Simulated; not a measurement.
# Pd4O2In2Pt, PBE: a self-consistent calculation at fixed positions

Program: an electronic-structure code (development build), plane waves with its own PAW datasets. The cell is a crystal's, with a point defect. It was generated, and needn't be a real material.

## Input

Lengths are in Å, energies in eV and positions fractional. Keys for the starting density, mixing and convergence are left out.

```yaml
crystal:
  lattice:
    - [2.124069, 3.822781, -0.096649]
    - [-1.993656, 3.747487, -0.027957]
    - [-0.136539, -0.142998, 8.568877]
  atoms:
    - { symbol: Pd, position: [0.329651, 0.338951, 0.576276] }
    - { symbol: Pd, position: [0.676158, 0.663511, 0.075632] }
    - { symbol: Pd, position: [0.327849, 0.361431, 0.94145] }
    - { symbol: Pd, position: [0.698226, 0.659856, 0.417493] }
    - { symbol: O, position: [0.355509, 0.319029, 0.23625] }
    - { symbol: O, position: [0.673035, 0.670637, 0.743827] }
    - { symbol: In, position: [0.990648, 0.013629, 0.002752] }
    - { symbol: In, position: [0.99549, 0.003827, 0.503208] }
    - { symbol: Pt, position: [0.236964, 0.83265, 0.746305] }
kpoints:
  mp_grid: { grid: [5, 5, 2], shift: [0.0, 0.0, 0.0] }
magnetization:
  spin_polarized: false
scf:
  occupations: { method: fermi_dirac }
  lower_state_search: "off"
hamiltonian:
  pseudopotentials: { kind: paw }
  xc: pbe
basis:
  ecutwfc: 420
```

## Result

- Free energy: -52733.0632 eV per cell, -5859.2292 eV per atom (its zero depends on the PAW datasets)
- Energy extrapolated to zero smearing: -52732.9941 eV per cell
- Valence electrons: 128
- k-points at the start of the run: 26
- Spin: not polarised

Electrons near each atom are the smooth valence density's integral over a sphere (radii in Å: Pd 1.40, O 0.95, In 1.40, Pt 1.40). The spheres may overlap, only waves up to 11 Å⁻¹ are summed, and the values aren't ionic charges.

| Atom | Electrons |
|---|---|
| Pd 1 | 17.68 |
| Pd 2 | 17.45 |
| Pd 3 | 17.68 |
| Pd 4 | 17.37 |
| O 5 | 5.29 |
| O 6 | 5.83 |
| In 7 | 12.16 |
| In 8 | 12.29 |
| Pt 9 | 18.35 |

Long-wave Fourier components of the smooth valence density, as its integral over the cell times exp(-iG·r), in electrons:

| h k l | d, Å | Re | Im |
|---|---|---|---|
| 0 0 1 | 8.562 | 1.00 | 14.5 |
| 0 0 2 | 4.281 | 29.9 | -4.08 |
| 1 1 0 | 3.782 | -2.84 | -2.87 |
| 1 0 0 | 3.668 | -9.49 | -10.3 |
| 0 1 0 | 3.563 | -10.4 | 10.7 |
| 1 1 -1 | 3.501 | 7.84 | -12.6 |
| 1 0 -1 | 3.427 | -26.5 | -2.36 |
| 1 1 1 | 3.419 | -4.31 | 13.5 |
| 1 0 1 | 3.319 | 22.1 | 0.61 |
| 0 1 1 | 3.304 | -1.83 | 5.48 |
| 0 1 -1 | 3.275 | -1.76 | -6.26 |
| 1 1 -2 | 2.881 | -4.92 | 7.35 |
| 0 0 3 | 2.854 | 5.14 | -11.3 |
| 1 0 -2 | 2.848 | 9.44 | 6.92 |

This state isn't known to be the ground state.
